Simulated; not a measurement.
# Sn2Rb2Ir2, PBE with spin-orbit coupling: a self-consistent calculation at fixed positions

Program: an electronic-structure code (development build), plane waves with its own PAW datasets. The cell is a known structure type with other elements put in, at an estimated volume. It was generated, and needn't be a real material.

## Input

Lengths are in Å, energies in eV and positions fractional. Keys for the starting density, mixing and convergence are left out.

```yaml
crystal:
  lattice:
    - [1.904635, 3.29892, 0.0]
    - [-1.904635, 3.29892, 0.0]
    - [0.0, 0.0, 12.457272]
  atoms:
    - { symbol: Sn, position: [0.0, 0.0, 4.0e-05] }
    - { symbol: Sn, position: [0.0, 0.0, 0.50004] }
    - { symbol: Rb, position: [0.3333, 0.3334, 0.2466] }
    - { symbol: Rb, position: [0.6666, 0.6667, 0.7466] }
    - { symbol: Ir, position: [0.6667, 0.6666, 0.098] }
    - { symbol: Ir, position: [0.3334, 0.3333, 0.598] }
kpoints:
  mp_grid: { grid: [6, 6, 2], shift: [0.0, 0.0, 0.5] }
magnetization:
  noncollinear: true
  spin_orbit: true
scf:
  occupations: { method: fermi_dirac }
hamiltonian:
  pseudopotentials: { kind: paw_fr }
  xc: pbe
basis:
  ecutwfc: 420
```

## Result

- Free energy: -42519.0118 eV per cell, -7086.5020 eV per atom (its zero depends on the PAW datasets)
- Energy extrapolated to zero smearing: -42518.9814 eV per cell
- Valence electrons: 80
- k-points at the start of the run: 21
- Spin: spinor wavefunctions, with every site's spin moment under 0.01 μB

Electrons near each atom are the smooth valence density's integral over a sphere (radii in Å: Sn 1.40, Rb 1.40, Ir 1.40). The spheres may overlap, only waves up to 11 Å⁻¹ are summed, and the values aren't ionic charges.

| Atom | Electrons |
|---|---|
| Sn 1 | 12.55 |
| Sn 2 | 12.55 |
| Rb 3 | 7.62 |
| Rb 4 | 7.62 |
| Ir 5 | 16.21 |
| Ir 6 | 16.21 |

Long-wave Fourier components of the smooth valence density, as its integral over the cell times exp(-iG·r), in electrons:

| h k l | d, Å | Re | Im |
|---|---|---|---|
| 0 0 2 | 6.229 | 19.7 | -28.9 |
| 0 1 0 | 3.299 | 2.05 | 0.00 |
| 1 0 0 | 3.299 | 2.05 | 0.00 |
| 1 1 0 | 3.299 | 2.06 | 0.00 |
| 0 1 1 | 3.189 | 2.86 | 14.9 |
| 0 1 -1 | 3.189 | -2.87 | 14.9 |
| 1 0 1 | 3.189 | 2.87 | 14.9 |
| 1 0 -1 | 3.189 | -2.86 | 14.9 |
| 1 1 1 | 3.189 | -2.86 | -14.9 |
| 1 1 -1 | 3.189 | 2.86 | -14.9 |
| 0 0 4 | 3.114 | 9.31 | -12.3 |
| 0 1 2 | 2.915 | 16.6 | 9.36 |
| 0 1 -2 | 2.915 | 16.6 | -9.36 |
| 1 0 2 | 2.915 | 16.6 | 9.36 |

This state isn't known to be the ground state.
